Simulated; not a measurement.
# Sb2Be2Na2, PBE: a self-consistent calculation at fixed positions

Program: an electronic-structure code (development build), plane waves with its own PAW datasets. The cell is strained, with displaced atoms. It was generated, and needn't be a real material.

## Input

Lengths are in Å, energies in eV and positions fractional. Keys for the starting density, mixing and convergence are left out.

```yaml
crystal:
  lattice:
    - [4.225562, -0.270953, -0.219607]
    - [-2.347433, 3.673916, 0.171287]
    - [-0.493905, 0.159671, 9.46015]
  atoms:
    - { symbol: Sb, position: [0.314445, 0.663096, 0.259895] }
    - { symbol: Sb, position: [0.689719, 0.338847, 0.764215] }
    - { symbol: Be, position: [0.308395, 0.664762, 0.747198] }
    - { symbol: Be, position: [0.667498, 0.397269, 0.263609] }
    - { symbol: Na, position: [0.082632, 0.05592, 0.011766] }
    - { symbol: Na, position: [0.031951, 0.052824, 0.494673] }
kpoints:
  mp_grid: { grid: [5, 5, 2], shift: [0.0, 0.0, 0.0] }
magnetization:
  spin_polarized: false
scf:
  occupations: { method: fermi_dirac, width: 0.0133 }
  lower_state_search: "off"
hamiltonian:
  pseudopotentials: { kind: paw }
  xc: pbe
basis:
  ecutwfc: 420
```

## Result

- Free energy: -16127.4392 eV per cell, -2687.9065 eV per atom (its zero depends on the PAW datasets)
- Energy extrapolated to zero smearing: -16127.4387 eV per cell
- Valence electrons: 52
- k-points at the start of the run: 26
- Spin: not polarised

Electrons near each atom are the smooth valence density's integral over a sphere (radii in Å: Sb 1.40, Be 1.31, Na 1.40). The spheres may overlap, only waves up to 11 Å⁻¹ are summed, and the values aren't ionic charges.

| Atom | Electrons |
|---|---|
| Sb 1 | 13.32 |
| Sb 2 | 13.35 |
| Be 3 | 1.96 |
| Be 4 | 1.86 |
| Na 5 | 8.23 |
| Na 6 | 8.25 |

Long-wave Fourier components of the smooth valence density, as the integral over the cell of the density times exp(-iG·r), in electrons:

| h k l | d, Å | Re | Im |
|---|---|---|---|
| 0 0 1 | 9.419 | 0.18 | -0.90 |
| 0 0 2 | 4.710 | -10.6 | 3.14 |
| 1 -1 0 | 3.814 | 1.05 | -0.37 |
| 1 -1 -1 | 3.672 | -15.5 | -2.05 |
| 0 1 0 | 3.515 | 1.66 | -4.47 |
| 1 -1 1 | 3.413 | 14.4 | -4.45 |
| 1 0 0 | 3.409 | 4.77 | -4.81 |
| 0 1 1 | 3.320 | 15.0 | -1.92 |
| 1 0 -1 | 3.280 | 15.9 | -0.42 |
| 0 1 -1 | 3.268 | -15.1 | -0.74 |
| 0 0 3 | 3.140 | -0.68 | -2.06 |
| 1 0 1 | 3.135 | -17.0 | -1.08 |
| 1 -1 -2 | 3.129 | 24.2 | 1.93 |
| 1 0 -2 | 2.858 | 19.6 | -3.05 |

This state isn't known to be the ground state.
